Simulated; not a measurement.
# Ba3Zr2S7, PBE: a self-consistent calculation at fixed positions

Program: an electronic-structure code (development build), plane waves with its own PAW datasets. The cell is disordered. It was generated, and needn't be a real material.

## Input

Lengths are in Å, energies in eV and positions fractional. Keys for the starting density, mixing and convergence are left out.

```yaml
crystal:
  lattice:
    - [7.434463, 0.451472, -1.550498]
    - [-0.567504, 6.713299, -0.896097]
    - [0.796755, 0.011467, 7.072801]
  atoms:
    - { symbol: Ba, position: [0.236246, 0.932572, 0.74385] }
    - { symbol: Ba, position: [0.548717, 0.492282, 0.633218] }
    - { symbol: Ba, position: [0.648207, 0.308569, 0.11796] }
    - { symbol: Zr, position: [0.833866, 0.954943, 0.414471] }
    - { symbol: Zr, position: [0.228204, 0.121014, 0.252932] }
    - { symbol: S, position: [0.916352, 0.530423, 0.457429] }
    - { symbol: S, position: [0.138868, 0.71188, 0.31754] }
    - { symbol: S, position: [0.569429, 0.845221, 0.045585] }
    - { symbol: S, position: [0.871943, 0.658952, 0.982755] }
    - { symbol: S, position: [0.957334, 0.267671, 0.845729] }
    - { symbol: S, position: [0.76363, 0.942564, 0.810448] }
    - { symbol: S, position: [0.332966, 0.609419, 0.07267] }
kpoints:
  mp_grid: { grid: [3, 3, 3], shift: [0.0, 0.5, 0.0] }
magnetization:
  spin_polarized: false
scf:
  occupations: { method: fermi_dirac }
  lower_state_search: "off"
hamiltonian:
  pseudopotentials: { kind: paw }
  xc: pbe
basis:
  ecutwfc: 420
```

## Result

- Free energy: -32531.7421 eV per cell, -2710.9785 eV per atom (its zero depends on the PAW datasets)
- Energy extrapolated to zero smearing: -32531.5163 eV per cell
- Valence electrons: 96
- k-points at the start of the run: 14
- Spin: not polarised

Electrons near each atom are the smooth valence density's integral over a sphere (radii in Å: Ba 1.40, Zr 1.40, S 1.32). The spheres may overlap, only waves up to 11 Å⁻¹ are summed, and the values aren't ionic charges.

| Atom | Electrons |
|---|---|
| Ba 1 | 7.36 |
| Ba 2 | 7.33 |
| Ba 3 | 7.41 |
| Zr 4 | 9.69 |
| Zr 5 | 9.72 |
| S 6 | 5.15 |
| S 7 | 5.19 |
| S 8 | 5.19 |
| S 9 | 5.08 |
| S 10 | 5.06 |
| S 11 | 5.16 |
| S 12 | 5.15 |

Long-wave Fourier components of the smooth valence density, as its integral over the cell times exp(-iG·r), in electrons:

| h k l | d, Å | Re | Im |
|---|---|---|---|
| 1 0 0 | 7.574 | 4.81 | 6.40 |
| 0 0 1 | 7.018 | 3.79 | -7.29 |
| 0 1 0 | 6.731 | 7.60 | 5.84 |
| 1 0 -1 | 5.406 | -2.40 | 1.56 |
| 0 1 -1 | 5.235 | 0.78 | 1.00 |
| 1 -1 0 | 5.054 | 6.08 | -5.58 |
| 1 1 0 | 5.008 | 6.17 | -2.10 |
| 1 0 1 | 4.924 | -13.4 | -2.48 |
| 0 1 1 | 4.552 | -5.05 | -2.90 |
| 1 1 -1 | 4.438 | -9.34 | -9.19 |
| 1 -1 1 | 4.186 | -11.0 | 3.36 |
| 1 -1 -1 | 4.022 | -2.24 | 3.82 |
| 1 1 1 | 3.791 | 3.65 | -1.40 |
| 2 0 0 | 3.787 | -11.7 | 2.12 |

This state isn't known to be the ground state.
